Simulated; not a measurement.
# F4PSe4La2Rb2, revPBE: a self-consistent calculation at fixed positions

Program: an electronic-structure code (development build), plane waves with its own PAW datasets. The cell is a stack of two films. It was generated, and needn't be a real material.

## Input

Lengths are in Å, energies in eV and positions fractional. Keys for the starting density, mixing and convergence are left out.

```yaml
crystal:
  lattice:
    - [4.506483, 0.003932, 0.011839]
    - [-1.861266, 4.051202, 0.00657]
    - [0.048939, 0.052344, 18.580348]
  atoms:
    - { symbol: F, position: [0.21908, 0.947592, 0.038476] }
    - { symbol: F, position: [0.546654, 0.943405, 0.19019] }
    - { symbol: F, position: [0.228742, 0.337184, 0.186178] }
    - { symbol: F, position: [0.726277, 0.471319, 0.111663] }
    - { symbol: P, position: [0.569211, 0.30712, 0.184644] }
    - { symbol: Se, position: [0.942623, 0.639957, 0.561231] }
    - { symbol: Se, position: [0.597992, 0.968039, 0.933682] }
    - { symbol: Se, position: [0.644821, 0.97606, 0.409742] }
    - { symbol: Se, position: [0.287434, 0.310249, 0.789428] }
    - { symbol: La, position: [0.28221, 0.303562, 0.487552] }
    - { symbol: La, position: [0.992951, 0.661008, 0.862284] }
    - { symbol: Rb, position: [0.969842, 0.659319, 0.30639] }
    - { symbol: Rb, position: [0.636744, 0.940898, 0.67586] }
kpoints:
  mp_grid: { grid: [5, 5, 1], shift: [0.0, 0.5, 0.0] }
magnetization:
  spin_polarized: false
scf:
  occupations: { method: fermi_dirac }
  lower_state_search: "off"
hamiltonian:
  pseudopotentials: { kind: paw }
  xc: revpbe
basis:
  ecutwfc: 420
```

## Result

- Free energy: -44959.6213 eV per cell, -3458.4324 eV per atom (its zero depends on the PAW datasets)
- Energy extrapolated to zero smearing: -44959.5491 eV per cell
- Valence electrons: 137
- k-points at the start of the run: 13
- Spin: not polarised

Electrons near each atom are the smooth valence density's integral over a sphere (radii in Å: F 0.96, P 1.39, Se 1.40, La 1.40, Rb 1.40). The spheres may overlap, only waves up to 11 Å⁻¹ are summed, and the values aren't ionic charges.

| Atom | Electrons |
|---|---|
| F 1 | 6.55 |
| F 2 | 6.81 |
| F 3 | 6.81 |
| F 4 | 6.78 |
| P 5 | 7.99 |
| Se 6 | 15.13 |
| Se 7 | 14.92 |
| Se 8 | 15.14 |
| Se 9 | 15.14 |
| La 10 | 8.18 |
| La 11 | 8.23 |
| Rb 12 | 7.54 |
| Rb 13 | 7.50 |

Long-wave Fourier components of the smooth valence density, as its integral over the cell times exp(-iG·r), in electrons:

| h k l | d, Å | Re | Im |
|---|---|---|---|
| 0 0 1 | 18.580 | -0.95 | 2.67 |
| 0 0 2 | 9.290 | 6.09 | 8.99 |
| 0 0 3 | 6.193 | -24.8 | 2.64 |
| 0 0 4 | 4.645 | -5.04 | 6.63 |
| 1 0 0 | 4.096 | -9.66 | 6.21 |
| 0 1 0 | 4.053 | 10.8 | 4.20 |
| 1 0 1 | 4.006 | -3.06 | -3.37 |
| 1 0 -1 | 3.994 | -21.3 | -12.9 |
| 0 1 1 | 3.964 | 8.42 | -9.37 |
| 0 1 -1 | 3.955 | 6.19 | -3.09 |
| 1 -1 0 | 3.772 | -8.68 | -1.02 |
| 1 0 2 | 3.758 | 1.53 | 4.49 |
| 1 0 -2 | 3.739 | 4.69 | 19.4 |
| 0 1 2 | 3.722 | 12.1 | 30.9 |

This state isn't known to be the ground state.
